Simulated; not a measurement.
# Cl2Zr2, PBE: a self-consistent calculation at fixed positions

Program: an electronic-structure code (development build), plane waves with its own PAW datasets. The cell matches entry 1530903 of the Crystallography Open Database, at 0.972 times its volume per atom.

## Input

Lengths are in Å, energies in eV and positions fractional. Keys for the starting density, mixing and convergence are left out.

```yaml
crystal:
  lattice:
    - [1.688887, 2.925231, 0.0]
    - [-1.688887, 2.925231, 0.0]
    - [0.0, -1.950154, 8.802684]
  atoms:
    - { symbol: Cl, position: [0.3708, 0.3708, 0.1124] }
    - { symbol: Cl, position: [0.6292, 0.6292, 0.8876] }
    - { symbol: Zr, position: [0.1276, 0.1276, 0.3828] }
    - { symbol: Zr, position: [0.8724, 0.8724, 0.6172] }
kpoints:
  mp_grid: { grid: [6, 6, 2], shift: [0.5, 0.5, 0.0] }
magnetization:
  spin_polarized: false
scf:
  occupations: { method: gaussian, width: 0.266 }
  lower_state_search: "off"
hamiltonian:
  pseudopotentials: { kind: paw }
  xc: pbe
basis:
  ecutwfc: 420
```

## Result

- Free energy: -10528.6061 eV per cell, -2632.1515 eV per atom (its zero depends on the PAW datasets)
- Energy extrapolated to zero smearing: -10528.5911 eV per cell
- Valence electrons: 38
- k-points at the start of the run: 24
- Spin: not polarised

Electrons near each atom are the smooth valence density's integral over a sphere (radii in Å: Cl 1.28, Zr 1.40). The spheres may overlap, only waves up to 11 Å⁻¹ are summed, and the values aren't ionic charges.

| Atom | Electrons |
|---|---|
| Cl 1 | 6.13 |
| Cl 2 | 6.13 |
| Zr 3 | 10.01 |
| Zr 4 | 10.01 |

Long-wave Fourier components of the smooth valence density, as its integral over the cell times exp(-iG·r), in electrons:

| h k l | d, Å | Re | Im |
|---|---|---|---|
| 0 0 1 | 8.803 | -6.23 | 0.00 |
| 0 0 2 | 4.401 | 3.51 | 0.00 |
| 0 0 3 | 2.934 | 2.83 | 0.00 |
| 0 1 0 | 2.908 | 3.30 | 0.00 |
| 1 0 0 | 2.908 | 3.30 | 0.00 |
| 1 1 -1 | 2.908 | 3.30 | 0.00 |
| 0 1 -1 | 2.856 | -0.76 | 0.00 |
| 1 0 -1 | 2.856 | -0.76 | 0.00 |
| 1 1 0 | 2.856 | -0.76 | 0.00 |
| 0 1 1 | 2.675 | -15.8 | 0.00 |
| 1 0 1 | 2.675 | -15.8 | 0.00 |
| 1 1 -2 | 2.675 | -15.8 | 0.00 |
| 0 1 -2 | 2.559 | -2.77 | 0.00 |
| 1 0 -2 | 2.559 | -2.77 | 0.00 |

This state isn't known to be the ground state.
